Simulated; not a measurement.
# FeO3Ba, r2SCAN +U: a self-consistent calculation at fixed positions

Program: an electronic-structure code (development build), plane waves with its own PAW datasets. The cell is strained, with displaced atoms. It was generated, and needn't be a real material.

## Input

Lengths are in Å, energies in eV and positions fractional. Keys for the starting density, mixing and convergence are left out.

```yaml
crystal:
  lattice:
    - [4.036266, 0.034677, 0.026141]
    - [0.034677, 4.166466, 0.130473]
    - [0.026141, 0.130473, 4.094809]
  atoms:
    - { symbol: Fe, position: [0.472427, 0.499511, 0.492308] }
    - { symbol: O, position: [0.491067, 0.534295, 0.008261] }
    - { symbol: O, position: [0.004647, 0.513629, 0.516902] }
    - { symbol: O, position: [0.504815, 0.989388, 0.503124] }
    - { symbol: Ba, position: [0.006504, 0.003418, 0.989366] }
kpoints:
  mp_grid: { grid: [5, 4, 5], shift: [0.5, 0.5, 0.5] }
magnetization:
  spin_polarized: true
scf:
  occupations: { method: fermi_dirac }
hamiltonian:
  pseudopotentials: { kind: paw }
  xc: r2scan
  hubbard:
    projectors: all-electron-ortho-atomic
    sites: [{ species: Fe, l: d, u_eff: 2.89 }]
basis:
  ecutwfc: 500
```

## Result

- Free energy: -12157.2906 eV per cell, -2431.4581 eV per atom (its zero depends on the PAW datasets)
- Energy extrapolated to zero smearing: -12157.2624 eV per cell
- Valence electrons: 44
- k-points at the start of the run: 50
- Spin: collinear
- Total spin moment of the cell: about 4.2 μB

Electrons near each atom are the smooth valence density's integral over a sphere (radii in Å: Fe 1.40, O 0.95, Ba 1.40). The spheres may overlap, only waves up to 11 Å⁻¹ are summed, and the values aren't ionic charges. The spin moments are the program's own, from other spheres that don't overlap.

| Atom | Electrons | Spin moment, μB |
|---|---|---|
| Fe 1 | 15.59 | 3.65 |
| O 2 | 5.62 | 0.04 |
| O 3 | 5.65 | 0.09 |
| O 4 | 5.61 | 0.04 |
| Ba 5 | 7.38 | 0.00 |

Eigenvalues of the Hubbard occupation matrices (spin up; spin down):

- Fe 1 3d: 0.92 0.94 0.99 1.00 1.00; 0.13 0.15 0.16 0.25 0.26

Long-wave Fourier components of the smooth valence density, as its integral over the cell times exp(-iG·r), in electrons:

| h k l | d, Å | Re | Im |
|---|---|---|---|
| 0 1 0 | 4.160 | -12.4 | 1.78 |
| 0 0 1 | 4.088 | -12.5 | 0.11 |
| 1 0 0 | 4.036 | -12.4 | -2.71 |
| 0 1 1 | 3.012 | 10.1 | 0.86 |
| 1 1 0 | 2.920 | 9.51 | 1.38 |
| 1 0 1 | 2.890 | 9.39 | 2.87 |
| 1 -1 0 | 2.873 | 9.26 | 3.15 |
| 1 0 -1 | 2.855 | 9.43 | 0.16 |
| 0 1 -1 | 2.828 | 9.45 | -0.34 |
| 1 1 1 | 2.438 | 3.88 | -3.78 |
| 1 -1 -1 | 2.390 | 3.40 | 0.16 |
| 1 1 -1 | 2.319 | 3.29 | -1.66 |
| 1 -1 1 | 2.313 | 3.33 | -1.80 |
| 0 2 0 | 2.080 | 18.9 | -1.42 |

This state isn't known to be the ground state.
